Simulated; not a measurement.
# AgO2, a composed functional: a self-consistent calculation at fixed positions

Program: an electronic-structure code (development build), plane waves with its own PAW datasets. The system is an isolated atom, molecule or cluster in a periodic box.

## Input

Lengths are in Å, energies in eV and positions fractional. Keys for the starting density, mixing and convergence are left out.

```yaml
crystal:
  lattice:
    - [14.123017, 0.0, 0.0]
    - [0.0, 14.123017, 0.0]
    - [0.0, 0.0, 14.123017]
  atoms:
    - { symbol: Ag, position: [0.5, 0.5, 0.5] }
    - { symbol: O, position: [0.5, 0.5, 0.356985578] }
    - { symbol: O, position: [0.5, 0.5, 0.643014422] }
kpoints:
  mp_grid: { grid: [1, 1, 1], shift: [0, 0, 0] }
magnetization:
  spin_polarized: false
scf:
  occupations: { method: cold, width: 0.0895 }
hamiltonian:
  pseudopotentials: { kind: paw }
  xc: { preset: r2scan0, exx: 0.084 }
basis:
  ecutwfc: 500
```

## Result

- Free energy: -8728.3166 eV per cell, -2909.4389 eV per atom (its zero depends on the PAW datasets)
- Valence electrons: 31
- k-points at the start of the run: 1
- Spin: not polarised

Electrons near each atom are the smooth valence density's integral over a sphere (radii in Å: Ag 1.40, O 0.95). The spheres may overlap, only waves up to 11 Å⁻¹ are summed, and the values aren't ionic charges.

| Atom | Electrons |
|---|---|
| Ag 1 | 17.96 |
| O 2 | 5.27 |
| O 3 | 5.27 |

Long-wave Fourier components of the smooth valence density, as its integral over the cell times exp(-iG·r), in electrons:

| h k l | d, Å | Re | Im |
|---|---|---|---|
| 0 0 1 | 14.123 | -25.8 | 0.00 |
| 0 1 0 | 14.123 | -30.4 | 0.00 |
| 1 0 0 | 14.123 | -30.4 | 0.00 |
| 0 1 1 | 9.986 | 25.3 | 0.00 |
| 0 1 -1 | 9.986 | 25.3 | 0.00 |
| 1 0 1 | 9.986 | 25.3 | 0.00 |
| 1 0 -1 | 9.986 | 25.3 | 0.00 |
| 1 1 0 | 9.986 | 29.8 | 0.00 |
| 1 -1 0 | 9.986 | 29.8 | 0.00 |
| 1 1 1 | 8.154 | -24.8 | 0.00 |
| 1 1 -1 | 8.154 | -24.8 | 0.00 |
| 1 -1 1 | 8.154 | -24.8 | 0.00 |
| 1 -1 -1 | 8.154 | -24.8 | 0.00 |
| 0 0 2 | 7.061 | 14.5 | 0.00 |

This state isn't known to be the ground state.
